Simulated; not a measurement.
# Co4Al2, HSE06: a self-consistent calculation at fixed positions

Program: an electronic-structure code (development build), plane waves with its own PAW datasets. The cell is a known structure type with other elements put in, at an estimated volume. It was generated, and needn't be a real material.

## Input

Lengths are in Å, energies in eV and positions fractional. Keys for the starting density, mixing and convergence are left out.

```yaml
crystal:
  lattice:
    - [0.0, 3.264156, 3.264156]
    - [3.264156, 0.0, 3.264156]
    - [3.264156, 3.264156, 0.0]
  atoms:
    - { symbol: Co, position: [0.625, 0.625, 0.625] }
    - { symbol: Co, position: [0.125, 0.625, 0.625] }
    - { symbol: Co, position: [0.625, 0.625, 0.125] }
    - { symbol: Co, position: [0.625, 0.125, 0.625] }
    - { symbol: Al, position: [0.0, 0.0, 0.0] }
    - { symbol: Al, position: [0.25, 0.25, 0.25] }
kpoints:
  mp_grid: { grid: [3, 3, 3], shift: [0, 0, 0] }
magnetization:
  spin_polarized: false
scf:
  occupations: { method: fermi_dirac }
hamiltonian:
  pseudopotentials: { kind: paw }
  xc: hse06
basis:
  ecutwfc: 420
```

## Result

The hybrid ran on the mesh above. Its free energy and density were then corrected to a 5×5×5 mesh, by adding the change that a PBE run showed between the two meshes.

- Free energy: -21569.1014 eV per cell, -3594.8502 eV per atom (its zero depends on the PAW datasets)
- Valence electrons: 74
- k-points at the start of the run: 4
- Spin: not polarised

Electrons near each atom are the smooth valence density's integral over a sphere (radii in Å: Co 1.39, Al 1.40). The spheres may overlap, only waves up to 11 Å⁻¹ are summed, and the values aren't ionic charges.

| Atom | Electrons |
|---|---|
| Co 1 | 17.25 |
| Co 2 | 17.25 |
| Co 3 | 17.25 |
| Co 4 | 17.25 |
| Al 5 | 2.35 |
| Al 6 | 2.35 |

Long-wave Fourier components of the smooth valence density, as its integral over the cell times exp(-iG·r), in electrons:

| h k l | d, Å | Re | Im |
|---|---|---|---|
| 0 1 0 | 3.769 | -18.8 | 18.8 |
| 1 0 0 | 3.769 | -18.8 | 18.8 |
| 0 0 1 | 3.769 | -18.8 | 18.8 |
| 1 1 1 | 3.769 | -18.8 | -18.8 |
| 0 1 -1 | 2.308 | -0.07 | 0.00 |
| 1 0 -1 | 2.308 | -0.07 | 0.00 |
| 1 2 1 | 2.308 | -0.07 | 0.00 |
| 1 -1 0 | 2.308 | -0.07 | 0.00 |
| 2 1 1 | 2.308 | -0.07 | 0.00 |
| 1 1 2 | 2.308 | -0.07 | 0.00 |
| 0 2 1 | 1.968 | 13.2 | 13.2 |
| 1 1 -1 | 1.968 | 13.2 | -13.2 |
| 1 2 0 | 1.968 | 13.2 | 13.2 |
| 1 -1 1 | 1.968 | 13.2 | -13.2 |

This state isn't known to be the ground state.
